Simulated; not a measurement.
# Pt7Sb4Nd3, PBE: a self-consistent calculation at fixed positions

Program: an electronic-structure code (development build), plane waves with its own PAW datasets. The cell is a crystal's, with a point defect. It was generated, and needn't be a real material.

## Input

Lengths are in Å, energies in eV and positions fractional. Keys for the starting density, mixing and convergence are left out.

```yaml
crystal:
  lattice:
    - [-0.041312, 4.229321, -0.071241]
    - [8.27606, -2.193952, 0.054468]
    - [-1.789249, 2.265675, -8.06293]
  atoms:
    - { symbol: Pt, position: [0.981777, 0.727092, 0.69645] }
    - { symbol: Pt, position: [0.964104, 0.303631, 0.319511] }
    - { symbol: Pt, position: [0.179027, 0.326057, 0.982014] }
    - { symbol: Sb, position: [0.835387, 0.685377, 0.993636] }
    - { symbol: Sb, position: [0.413047, 0.592591, 0.849495] }
    - { symbol: Pt, position: [0.616579, 0.387643, 0.173527] }
    - { symbol: Nd, position: [0.173628, 0.65696, 0.311487] }
    - { symbol: Nd, position: [0.791972, 0.328404, 0.69926] }
    - { symbol: Pt, position: [0.501697, 0.502877, 0.487878] }
    - { symbol: Nd, position: [0.520513, 0.002036, 0.989268] }
    - { symbol: Sb, position: [0.34808, 0.129281, 0.414452] }
    - { symbol: Sb, position: [0.698193, 0.881105, 0.580976] }
    - { symbol: Pt, position: [0.149635, 0.066359, 0.718719] }
    - { symbol: Pt, position: [0.889192, 0.943187, 0.275853] }
kpoints:
  mp_grid: { grid: [5, 3, 3], shift: [0.5, 0.0, 0.5] }
magnetization:
  spin_polarized: false
scf:
  occupations: { method: fermi_dirac }
  lower_state_search: "off"
hamiltonian:
  pseudopotentials: { kind: paw }
  xc: pbe
basis:
  ecutwfc: 420
```

## Result

- Free energy: -135592.5208 eV per cell, -9685.1801 eV per atom (its zero depends on the PAW datasets)
- Energy extrapolated to zero smearing: -135591.5893 eV per cell
- Valence electrons: 228
- k-points at the start of the run: 23
- Spin: not polarised

Electrons near each atom are the smooth valence density's integral over a sphere (radii in Å: Pt 1.40, Sb 1.40, Nd 1.40). The spheres may overlap, only waves up to 11 Å⁻¹ are summed, and the values aren't ionic charges.

| Atom | Electrons |
|---|---|
| Pt 1 | 17.28 |
| Pt 2 | 17.17 |
| Pt 3 | 17.11 |
| Sb 4 | 13.65 |
| Sb 5 | 13.75 |
| Pt 6 | 17.23 |
| Nd 7 | 11.61 |
| Nd 8 | 11.63 |
| Pt 9 | 17.04 |
| Nd 10 | 11.50 |
| Sb 11 | 13.33 |
| Sb 12 | 13.41 |
| Pt 13 | 17.22 |
| Pt 14 | 17.13 |

Long-wave Fourier components of the smooth valence density, as its integral over the cell times exp(-iG·r), in electrons:

| h k l | d, Å | Re | Im |
|---|---|---|---|
| 0 1 0 | 8.058 | -11.8 | -6.83 |
| 0 0 1 | 8.020 | -9.11 | -1.21 |
| 0 1 -1 | 6.424 | 9.93 | -7.65 |
| 0 1 1 | 5.153 | -31.3 | 3.78 |
| 1 -1 1 | 4.059 | 0.88 | 11.3 |
| 0 2 0 | 4.029 | 1.27 | 8.41 |
| 0 0 2 | 4.010 | -12.1 | 8.73 |
| 1 0 0 | 3.973 | 11.3 | 6.23 |
| 0 2 -1 | 3.961 | -31.5 | 7.08 |
| 0 1 -2 | 3.948 | -17.5 | 7.71 |
| 1 0 1 | 3.930 | 8.01 | -2.14 |
| 1 -1 0 | 3.892 | 31.3 | -6.50 |
| 1 -1 2 | 3.401 | -11.1 | 10.1 |
| 1 -2 1 | 3.381 | -15.2 | -5.80 |

This state isn't known to be the ground state.
